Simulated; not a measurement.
# Sr4Ga15, PBE: a self-consistent calculation at fixed positions

Program: an electronic-structure code (development build), plane waves with its own PAW datasets. The cell is a crystal's, with a point defect. It was generated, and needn't be a real material.

## Input

Lengths are in Å, energies in eV and positions fractional. Keys for the starting density, mixing and convergence are left out.

```yaml
crystal:
  lattice:
    - [-2.324526, 6.571887, 5.368851]
    - [6.738667, -2.362071, 5.484664]
    - [2.203872, 2.241417, -5.482013]
  atoms:
    - { symbol: Sr, position: [0.000125, 0.999767, 0.999982] }
    - { symbol: Sr, position: [0.008245, 0.491854, 0.498139] }
    - { symbol: Sr, position: [0.484882, 0.999958, 0.476193] }
    - { symbol: Sr, position: [0.490848, 0.491975, 0.992105] }
    - { symbol: Ga, position: [0.376062, 0.125679, 0.985873] }
    - { symbol: Ga, position: [0.376412, 0.629301, 0.487643] }
    - { symbol: Ga, position: [0.877903, 0.145934, 0.536293] }
    - { symbol: Ga, position: [0.865336, 0.626324, 0.999808] }
    - { symbol: Ga, position: [0.13567, 0.384478, 0.005749] }
    - { symbol: Ga, position: [0.132717, 0.852422, 0.490742] }
    - { symbol: Ga, position: [0.622265, 0.376197, 0.496653] }
    - { symbol: Ga, position: [0.622091, 0.88029, 0.991907] }
    - { symbol: Ga, position: [0.179735, 0.182676, 0.608297] }
    - { symbol: Ga, position: [0.192095, 0.692129, 0.099339] }
    - { symbol: Ga, position: [0.698702, 0.191987, 0.127011] }
    - { symbol: Ga, position: [0.681134, 0.692191, 0.620669] }
    - { symbol: Ga, position: [0.318276, 0.300023, 0.383266] }
    - { symbol: Ga, position: [0.800118, 0.31019, 0.859123] }
    - { symbol: Ga, position: [0.802573, 0.804525, 0.371036] }
kpoints:
  mp_grid: { grid: [3, 2, 4], shift: [0.0, 0.5, 0.5] }
magnetization:
  spin_polarized: false
scf:
  occupations: { method: fermi_dirac }
  lower_state_search: "off"
hamiltonian:
  pseudopotentials: { kind: paw }
  xc: pbe
basis:
  ecutwfc: 420
```

## Result

- Free energy: -70928.9911 eV per cell, -3733.1048 eV per atom (its zero depends on the PAW datasets)
- Energy extrapolated to zero smearing: -70928.8795 eV per cell
- Valence electrons: 235
- k-points at the start of the run: 12
- Spin: not polarised

Electrons near each atom are the smooth valence density's integral over a sphere (radii in Å: Sr 1.40, Ga 1.40). The spheres may overlap, only waves up to 11 Å⁻¹ are summed, and the values aren't ionic charges.

| Atom | Electrons |
|---|---|
| Sr 1 | 8.00 |
| Sr 2 | 8.01 |
| Sr 3 | 8.01 |
| Sr 4 | 8.00 |
| Ga 5 | 11.96 |
| Ga 6 | 11.96 |
| Ga 7 | 12.08 |
| Ga 8 | 12.04 |
| Ga 9 | 12.01 |
| Ga 10 | 11.90 |
| Ga 11 | 12.10 |
| Ga 12 | 11.93 |
| Ga 13 | 12.12 |
| Ga 14 | 12.04 |
| Ga 15 | 12.08 |
| Ga 16 | 12.16 |
| Ga 17 | 12.09 |
| Ga 18 | 12.16 |
| Ga 19 | 12.02 |

Long-wave Fourier components of the smooth valence density, as its integral over the cell times exp(-iG·r), in electrons:

| h k l | d, Å | Re | Im |
|---|---|---|---|
| 0 1 0 | 8.272 | -6.01 | -11.4 |
| 1 0 0 | 8.097 | 1.43 | 9.69 |
| 1 -1 0 | 6.362 | 8.58 | -0.16 |
| 0 1 -1 | 5.678 | -11.4 | -2.68 |
| 1 0 -1 | 5.641 | 12.6 | 3.18 |
| 1 1 -1 | 5.453 | -55.2 | 13.6 |
| 0 0 1 | 5.426 | -8.65 | -5.75 |
| 1 1 0 | 5.343 | -6.62 | 5.80 |
| 0 2 -1 | 4.178 | 7.08 | -9.24 |
| 0 2 0 | 4.136 | -34.4 | -7.63 |
| 1 -1 -1 | 4.136 | -23.1 | -5.72 |
| 1 -1 1 | 4.120 | -27.4 | 6.04 |
| 2 0 -1 | 4.103 | -2.71 | -9.18 |
| 2 0 0 | 4.048 | -31.0 | -7.44 |

This state isn't known to be the ground state.
